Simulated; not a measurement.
# Rb2PdBr4, PBE: a self-consistent calculation at fixed positions

Program: an electronic-structure code (development build), plane waves with its own PAW datasets. The cell is disordered. It was generated, and needn't be a real material.

## Input

Lengths are in Å, energies in eV and positions fractional. Keys for the starting density, mixing and convergence are left out.

```yaml
crystal:
  lattice:
    - [7.223555, 0.959284, -1.123354]
    - [1.383361, 6.230127, 0.220464]
    - [0.486997, -1.474116, 6.245714]
  atoms:
    - { symbol: Rb, position: [0.263777, 0.523598, 0.853954] }
    - { symbol: Rb, position: [0.581021, 0.859999, 0.652278] }
    - { symbol: Pd, position: [0.09275, 0.792425, 0.377993] }
    - { symbol: Br, position: [0.948824, 0.378642, 0.429459] }
    - { symbol: Br, position: [0.848161, 0.381143, 0.916554] }
    - { symbol: Br, position: [0.343293, 0.24252, 0.298392] }
    - { symbol: Br, position: [0.703035, 0.830799, 0.162709] }
kpoints:
  mp_grid: { grid: [3, 3, 3], shift: [0.5, 0.0, 0.0] }
magnetization:
  spin_polarized: false
scf:
  occupations: { method: fermi_dirac }
  lower_state_search: "off"
hamiltonian:
  pseudopotentials: { kind: paw }
  xc: pbe
basis:
  ecutwfc: 420
```

## Result

- Free energy: -24643.2082 eV per cell, -3520.4583 eV per atom (its zero depends on the PAW datasets)
- Energy extrapolated to zero smearing: -24643.1223 eV per cell
- Valence electrons: 64
- k-points at the start of the run: 14
- Spin: not polarised

Electrons near each atom are the smooth valence density's integral over a sphere (radii in Å: Rb 1.40, Pd 1.40, Br 1.40). The spheres may overlap, only waves up to 11 Å⁻¹ are summed, and the values aren't ionic charges.

| Atom | Electrons |
|---|---|
| Rb 1 | 7.43 |
| Rb 2 | 7.45 |
| Pd 3 | 16.90 |
| Br 4 | 5.92 |
| Br 5 | 5.95 |
| Br 6 | 5.95 |
| Br 7 | 5.96 |

Long-wave Fourier components of the smooth valence density, as its integral over the cell times exp(-iG·r), in electrons:

| h k l | d, Å | Re | Im |
|---|---|---|---|
| 1 0 0 | 6.941 | 10.8 | -5.14 |
| 0 0 1 | 6.330 | -10.4 | -9.84 |
| 0 1 0 | 5.953 | -3.56 | 13.2 |
| 1 1 0 | 5.475 | -4.78 | 8.18 |
| 1 0 -1 | 4.796 | -3.30 | 16.5 |
| 0 1 -1 | 4.698 | -12.1 | -1.71 |
| 1 0 1 | 4.567 | -12.3 | -3.86 |
| 1 1 -1 | 4.554 | -10.2 | -0.66 |
| 0 1 1 | 4.047 | -2.41 | -14.8 |
| 1 -1 0 | 3.935 | -7.24 | -0.79 |
| 1 1 1 | 3.823 | 4.44 | -5.17 |
| 2 1 0 | 3.535 | 29.0 | -7.87 |
| 2 0 0 | 3.471 | 0.15 | -8.47 |
| 1 -1 1 | 3.452 | -11.6 | 5.65 |

This state isn't known to be the ground state.
